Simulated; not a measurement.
# InSiTe3, a composed functional: a self-consistent calculation at fixed positions

Program: an electronic-structure code (development build), plane waves with its own PAW datasets. The cell is disordered. It was generated, and needn't be a real material.

## Input

Lengths are in Å, energies in eV and positions fractional. Keys for the starting density, mixing and convergence are left out.

```yaml
crystal:
  lattice:
    - [7.480157, -0.156987, -0.178544]
    - [1.157903, 7.055375, 1.38168]
    - [0.651411, 0.52407, 6.315002]
  atoms:
    - { symbol: In, position: [0.245527, 0.201053, 0.564408] }
    - { symbol: Si, position: [0.197117, 0.912869, 0.178202] }
    - { symbol: Te, position: [0.384519, 0.519729, 0.933286] }
    - { symbol: Te, position: [0.866362, 0.651731, 0.624201] }
    - { symbol: Te, position: [0.699078, 0.004278, 0.019815] }
kpoints:
  mp_grid: { grid: [3, 3, 3], shift: [0.0, 0.5, 0.0] }
magnetization:
  spin_polarized: false
scf:
  occupations: { method: fermi_dirac }
  lower_state_search: "off"
hamiltonian:
  pseudopotentials: { kind: paw }
  xc: { exchange: r2scan, correlation: pbesol }
basis:
  ecutwfc: 500
```

## Result

- Free energy: -27266.5746 eV per cell, -5453.3149 eV per atom (its zero depends on the PAW datasets)
- Energy extrapolated to zero smearing: -27266.4496 eV per cell
- Valence electrons: 65
- k-points at the start of the run: 14
- Spin: not polarised

Electrons near each atom are the smooth valence density's integral over a sphere (radii in Å: In 1.40, Si 1.40, Te 1.40). The spheres may overlap, only waves up to 11 Å⁻¹ are summed, and the values aren't ionic charges.

| Atom | Electrons |
|---|---|
| In 1 | 11.11 |
| Si 2 | 2.38 |
| Te 3 | 13.81 |
| Te 4 | 13.78 |
| Te 5 | 13.79 |

Long-wave Fourier components of the smooth valence density, as the integral over the cell of the density times exp(-iG·r), in electrons:

| h k l | d, Å | Re | Im |
|---|---|---|---|
| 1 0 0 | 7.410 | -4.38 | 0.56 |
| 0 1 0 | 6.934 | -2.25 | 3.84 |
| 0 0 1 | 6.103 | 7.70 | 15.4 |
| 1 1 0 | 5.388 | -14.0 | 16.7 |
| 0 1 1 | 5.380 | 1.30 | -9.85 |
| 1 0 1 | 4.808 | -18.2 | 7.88 |
| 1 -1 0 | 4.790 | 15.9 | 4.24 |
| 1 1 1 | 4.643 | 21.5 | 10.5 |
| 1 0 -1 | 4.619 | -18.7 | 3.64 |
| 1 -1 -1 | 4.112 | -12.3 | 19.4 |
| 0 1 -1 | 4.057 | 6.84 | 13.7 |
| 2 0 0 | 3.705 | -18.6 | 13.9 |
| 1 1 -1 | 3.623 | 22.3 | 24.8 |
| 1 -1 1 | 3.498 | -1.50 | 34.2 |

This state isn't known to be the ground state.
